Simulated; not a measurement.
# S4Ce6Au2, r2SCAN: a self-consistent calculation at fixed positions

Program: an electronic-structure code (development build), plane waves with its own PAW datasets. The cell is a known structure type with other elements put in, at an estimated volume. It was generated, and needn't be a real material.

## Input

Lengths are in Å, energies in eV and positions fractional. Keys for the starting density, mixing and convergence are left out.

```yaml
crystal:
  lattice:
    - [4.137515, 2.388795, 6.032673]
    - [-4.137515, 2.388795, 6.032673]
    - [0.0, -4.777589, 6.032673]
  atoms:
    - { symbol: S, position: [0.138, 0.138, 0.138] }
    - { symbol: S, position: [0.362, 0.362, 0.362] }
    - { symbol: S, position: [0.862, 0.862, 0.862] }
    - { symbol: S, position: [0.638, 0.638, 0.638] }
    - { symbol: Ce, position: [0.97, 0.53, 0.25] }
    - { symbol: Ce, position: [0.25, 0.97, 0.53] }
    - { symbol: Ce, position: [0.53, 0.25, 0.97] }
    - { symbol: Ce, position: [0.03, 0.47, 0.75] }
    - { symbol: Ce, position: [0.75, 0.03, 0.47] }
    - { symbol: Ce, position: [0.47, 0.75, 0.03] }
    - { symbol: Au, position: [0.0, 0.0, 0.0] }
    - { symbol: Au, position: [0.5, 0.5, 0.5] }
kpoints:
  mp_grid: { grid: [3, 3, 3], shift: [0.5, 0.5, 0.5] }
magnetization:
  spin_polarized: false
scf:
  occupations: { method: methfessel_paxton, width: 0.0508 }
  lower_state_search: standard
hamiltonian:
  pseudopotentials: { kind: paw }
  xc: r2scan
basis:
  ecutwfc: 500
```

## Result

- Free energy: -69498.9214 eV per cell, -5791.5768 eV per atom (its zero depends on the PAW datasets)
- Energy extrapolated to zero smearing: -69498.9215 eV per cell
- Valence electrons: 134
- k-points at the start of the run: 6
- Spin: not polarised

Electrons near each atom are the smooth valence density's integral over a sphere (radii in Å: S 1.32, Ce 1.40, Au 1.40). The spheres may overlap, only waves up to 11 Å⁻¹ are summed, and the values aren't ionic charges.

| Atom | Electrons |
|---|---|
| S 1 | 5.33 |
| S 2 | 5.33 |
| S 3 | 5.33 |
| S 4 | 5.33 |
| Ce 5 | 9.20 |
| Ce 6 | 9.20 |
| Ce 7 | 9.20 |
| Ce 8 | 9.20 |
| Ce 9 | 9.20 |
| Ce 10 | 9.20 |
| Au 11 | 17.90 |
| Au 12 | 17.90 |

Long-wave Fourier components of the smooth valence density, as its integral over the cell times exp(-iG·r), in electrons:

| h k l | d, Å | Re | Im |
|---|---|---|---|
| 1 1 0 | 5.618 | 18.9 | 0.00 |
| 0 1 1 | 5.618 | 18.9 | 0.00 |
| 1 0 1 | 5.618 | 18.9 | 0.00 |
| 0 1 -1 | 4.138 | 26.9 | 0.00 |
| 1 0 -1 | 4.138 | 26.9 | 0.00 |
| 1 -1 0 | 4.138 | 26.9 | 0.00 |
| 1 2 1 | 3.826 | 22.3 | 0.00 |
| 2 1 1 | 3.826 | 22.3 | 0.00 |
| 1 1 2 | 3.826 | 22.3 | 0.00 |
| 1 2 0 | 3.412 | 25.4 | 0.00 |
| 2 1 0 | 3.412 | -25.4 | 0.00 |
| 0 1 2 | 3.412 | 25.4 | 0.00 |
| 0 2 1 | 3.412 | -25.4 | 0.00 |
| 1 0 2 | 3.412 | -25.4 | 0.00 |

This state isn't known to be the ground state.
